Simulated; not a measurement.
# CrRb2F6, LDA: a self-consistent calculation at fixed positions

Program: an electronic-structure code (development build), plane waves with its own PAW datasets. The cell is strained, with displaced atoms. It was generated, and needn't be a real material.

## Input

Lengths are in Å, energies in eV and positions fractional. Keys for the starting density, mixing and convergence are left out.

```yaml
crystal:
  lattice:
    - [0.066931, 4.247054, 4.329208]
    - [4.208343, 0.09261, 4.303529]
    - [4.20826, 4.221292, 0.092694]
  atoms:
    - { symbol: Cr, position: [0.994201, 0.003624, 0.00166] }
    - { symbol: Rb, position: [0.251441, 0.24909, 0.235503] }
    - { symbol: Rb, position: [0.75468, 0.732919, 0.764587] }
    - { symbol: F, position: [0.810416, 0.196847, 0.195402] }
    - { symbol: F, position: [0.20963, 0.785274, 0.201419] }
    - { symbol: F, position: [0.212343, 0.794154, 0.816102] }
    - { symbol: F, position: [0.779921, 0.218351, 0.806251] }
    - { symbol: F, position: [0.209187, 0.193449, 0.796429] }
    - { symbol: F, position: [0.789246, 0.786795, 0.21031] }
kpoints:
  mp_grid: { grid: [4, 4, 4], shift: [0.5, 0.5, 0.0] }
magnetization:
  spin_polarized: false
scf:
  occupations: { method: fermi_dirac }
  lower_state_search: "off"
hamiltonian:
  pseudopotentials: { kind: paw }
  xc: lda
basis:
  ecutwfc: 420
```

## Result

- Free energy: -14433.1524 eV per cell, -1603.6836 eV per atom (its zero depends on the PAW datasets)
- Energy extrapolated to zero smearing: -14432.9700 eV per cell
- Valence electrons: 74
- k-points at the start of the run: 32
- Spin: not polarised

Electrons near each atom are the smooth valence density's integral over a sphere (radii in Å: Cr 1.40, Rb 1.40, F 0.96). The spheres may overlap, only waves up to 11 Å⁻¹ are summed, and the values aren't ionic charges.

| Atom | Electrons |
|---|---|
| Cr 1 | 17.85 |
| Rb 2 | 7.44 |
| Rb 3 | 7.44 |
| F 4 | 6.83 |
| F 5 | 6.75 |
| F 6 | 6.81 |
| F 7 | 6.76 |
| F 8 | 6.76 |
| F 9 | 6.72 |

Long-wave Fourier components of the smooth valence density, as the integral over the cell of the density times exp(-iG·r), in electrons:

| h k l | d, Å | Re | Im |
|---|---|---|---|
| 1 1 1 | 4.958 | 23.4 | -0.20 |
| 1 0 0 | 4.854 | 21.5 | 0.23 |
| 0 0 1 | 4.817 | 24.9 | -0.49 |
| 0 1 0 | 4.815 | 21.0 | 0.07 |
| 1 1 0 | 4.268 | 13.5 | -1.28 |
| 1 0 1 | 4.186 | 13.5 | -1.13 |
| 0 1 1 | 4.174 | 14.6 | -0.86 |
| 2 1 1 | 3.031 | 9.65 | -1.91 |
| 1 2 1 | 3.008 | 10.7 | -0.11 |
| 1 1 2 | 2.979 | 11.8 | 1.65 |
| 1 0 -1 | 2.961 | 10.3 | 0.94 |
| 0 1 -1 | 2.948 | 9.45 | 0.16 |
| 1 -1 0 | 2.933 | 9.30 | -0.25 |
| 2 2 1 | 2.599 | 8.17 | -1.07 |

This state isn't known to be the ground state. Spin polarisation was switched off, and a magnetic state may lie much lower.
